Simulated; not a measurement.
# In2Nb4Au4, r2SCAN: a self-consistent calculation at fixed positions

Program: an electronic-structure code (development build), plane waves with its own PAW datasets. The cell is a known structure type with other elements put in, then strained and with its atoms displaced. It was generated, and needn't be a real material.

## Input

Lengths are in Å, energies in eV and positions fractional. Keys for the starting density, mixing and convergence are left out.

```yaml
crystal:
  lattice:
    - [7.357416, 0.015036, -0.13916]
    - [0.015036, 7.45079, 0.069041]
    - [-0.066359, 0.032923, 3.427763]
  atoms:
    - { symbol: In, position: [0.977592, 0.983106, 0.009591] }
    - { symbol: In, position: [0.477986, 0.500079, 0.038322] }
    - { symbol: Nb, position: [0.172413, 0.647223, 0.568985] }
    - { symbol: Nb, position: [0.309172, 0.17567, 0.505742] }
    - { symbol: Nb, position: [0.877451, 0.322698, 0.428592] }
    - { symbol: Nb, position: [0.657327, 0.83774, 0.490575] }
    - { symbol: Au, position: [0.348299, 0.879568, 0.043005] }
    - { symbol: Au, position: [0.131809, 0.360206, 0.043866] }
    - { symbol: Au, position: [0.610843, 0.111409, 0.983148] }
    - { symbol: Au, position: [0.866582, 0.621374, 0.942823] }
kpoints:
  mp_grid: { grid: [3, 3, 5], shift: [0.5, 0.0, 0.0] }
magnetization:
  spin_polarized: false
scf:
  occupations: { method: fermi_dirac }
  lower_state_search: "off"
hamiltonian:
  pseudopotentials: { kind: paw }
  xc: r2scan
basis:
  ecutwfc: 500
```

## Result

- Free energy: -82129.4906 eV per cell, -8212.9491 eV per atom (its zero depends on the PAW datasets)
- Energy extrapolated to zero smearing: -82129.3747 eV per cell
- Valence electrons: 154
- k-points at the start of the run: 23
- Spin: not polarised

Electrons near each atom are the smooth valence density's integral over a sphere (radii in Å: In 1.40, Nb 1.40, Au 1.40). The spheres may overlap, only waves up to 11 Å⁻¹ are summed, and the values aren't ionic charges.

| Atom | Electrons |
|---|---|
| In 1 | 11.54 |
| In 2 | 11.52 |
| Nb 3 | 11.28 |
| Nb 4 | 11.36 |
| Nb 5 | 11.37 |
| Nb 6 | 11.23 |
| Au 7 | 18.21 |
| Au 8 | 18.58 |
| Au 9 | 18.16 |
| Au 10 | 18.17 |

Long-wave Fourier components of the smooth valence density, as its integral over the cell times exp(-iG·r), in electrons:

| h k l | d, Å | Re | Im |
|---|---|---|---|
| 0 1 0 | 7.450 | 1.41 | -0.99 |
| 1 0 0 | 7.353 | 3.10 | -6.13 |
| 1 1 0 | 5.245 | -24.8 | 0.19 |
| 1 -1 0 | 5.221 | -16.6 | 5.22 |
| 0 2 0 | 3.725 | 2.85 | 1.09 |
| 2 0 0 | 3.677 | -1.31 | 3.77 |
| 0 0 1 | 3.425 | 37.4 | -3.85 |
| 1 2 0 | 3.329 | 10.9 | 6.25 |
| 1 -2 0 | 3.317 | -19.4 | -0.38 |
| 2 1 0 | 3.303 | -14.4 | -7.59 |
| 2 -1 0 | 3.291 | 11.7 | 2.00 |
| 1 0 -1 | 3.152 | 2.42 | -2.13 |
| 0 1 1 | 3.135 | -4.89 | -0.62 |
| 0 1 -1 | 3.090 | 8.94 | 2.41 |

This state isn't known to be the ground state.
